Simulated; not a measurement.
# Fe4In4O4, r2SCAN: a self-consistent calculation at fixed positions

Program: an electronic-structure code (development build), plane waves with its own PAW datasets. The cell is a known structure type with other elements put in, at an estimated volume. It was generated, and needn't be a real material.

## Input

Lengths are in Å, energies in eV and positions fractional. Keys for the starting density, mixing and convergence are left out.

```yaml
crystal:
  lattice:
    - [0.0, 0.0, 5.128965]
    - [4.260283, -4.260283, 2.564483]
    - [4.260283, 4.260283, -2.564483]
  atoms:
    - { symbol: Fe, position: [0.397, 0.206, 0.5] }
    - { symbol: Fe, position: [0.397, 0.5, 0.794] }
    - { symbol: Fe, position: [0.103, 0.794, 0.5] }
    - { symbol: Fe, position: [0.103, 0.5, 0.206] }
    - { symbol: In, position: [0.749, 0.188, 0.186] }
    - { symbol: In, position: [0.063, 0.186, 0.812] }
    - { symbol: In, position: [0.751, 0.812, 0.814] }
    - { symbol: In, position: [0.437, 0.814, 0.188] }
    - { symbol: O, position: [0.248, 0.193, 0.189] }
    - { symbol: O, position: [0.559, 0.189, 0.807] }
    - { symbol: O, position: [0.252, 0.807, 0.811] }
    - { symbol: O, position: [0.941, 0.811, 0.193] }
kpoints:
  mp_grid: { grid: [4, 3, 3], shift: [0.0, 0.5, 0.5] }
magnetization:
  spin_polarized: false
scf:
  occupations: { method: fermi_dirac }
  lower_state_search: "off"
hamiltonian:
  pseudopotentials: { kind: paw }
  xc: r2scan
basis:
  ecutwfc: 500
```

## Result

- Free energy: -42653.5403 eV per cell, -3554.4617 eV per atom (its zero depends on the PAW datasets)
- Energy extrapolated to zero smearing: -42653.2604 eV per cell
- Valence electrons: 140
- k-points at the start of the run: 19
- Spin: not polarised

Electrons near each atom are the smooth valence density's integral over a sphere (radii in Å: Fe 1.40, In 1.40, O 0.95). The spheres may overlap, only waves up to 11 Å⁻¹ are summed, and the values aren't ionic charges.

| Atom | Electrons |
|---|---|
| Fe 1 | 16.07 |
| Fe 2 | 16.07 |
| Fe 3 | 16.07 |
| Fe 4 | 16.07 |
| In 5 | 11.39 |
| In 6 | 11.39 |
| In 7 | 11.39 |
| In 8 | 11.39 |
| O 9 | 5.78 |
| O 10 | 5.78 |
| O 11 | 5.78 |
| O 12 | 5.78 |

Long-wave Fourier components of the smooth valence density, as its integral over the cell times exp(-iG·r), in electrons:

| h k l | d, Å | Re | Im |
|---|---|---|---|
| 0 0 1 | 6.025 | 3.69 | 0.00 |
| 0 1 0 | 6.025 | 3.69 | 0.00 |
| 1 0 0 | 4.394 | 0.00 | -27.1 |
| 1 0 -1 | 4.394 | 0.00 | 27.1 |
| 1 1 0 | 4.394 | 0.00 | 27.1 |
| 1 1 -1 | 4.394 | 0.00 | -27.1 |
| 0 1 1 | 4.260 | -6.22 | 0.00 |
| 0 1 -1 | 4.260 | -6.22 | 0.00 |
| 1 0 1 | 3.059 | 0.00 | -0.70 |
| 1 0 -2 | 3.059 | 0.00 | 0.62 |
| 1 1 1 | 3.059 | 0.00 | 0.62 |
| 1 1 -2 | 3.059 | 0.00 | -0.69 |
| 1 2 0 | 3.059 | 0.00 | 0.70 |
| 1 2 -1 | 3.059 | 0.00 | -0.62 |

This state isn't known to be the ground state.
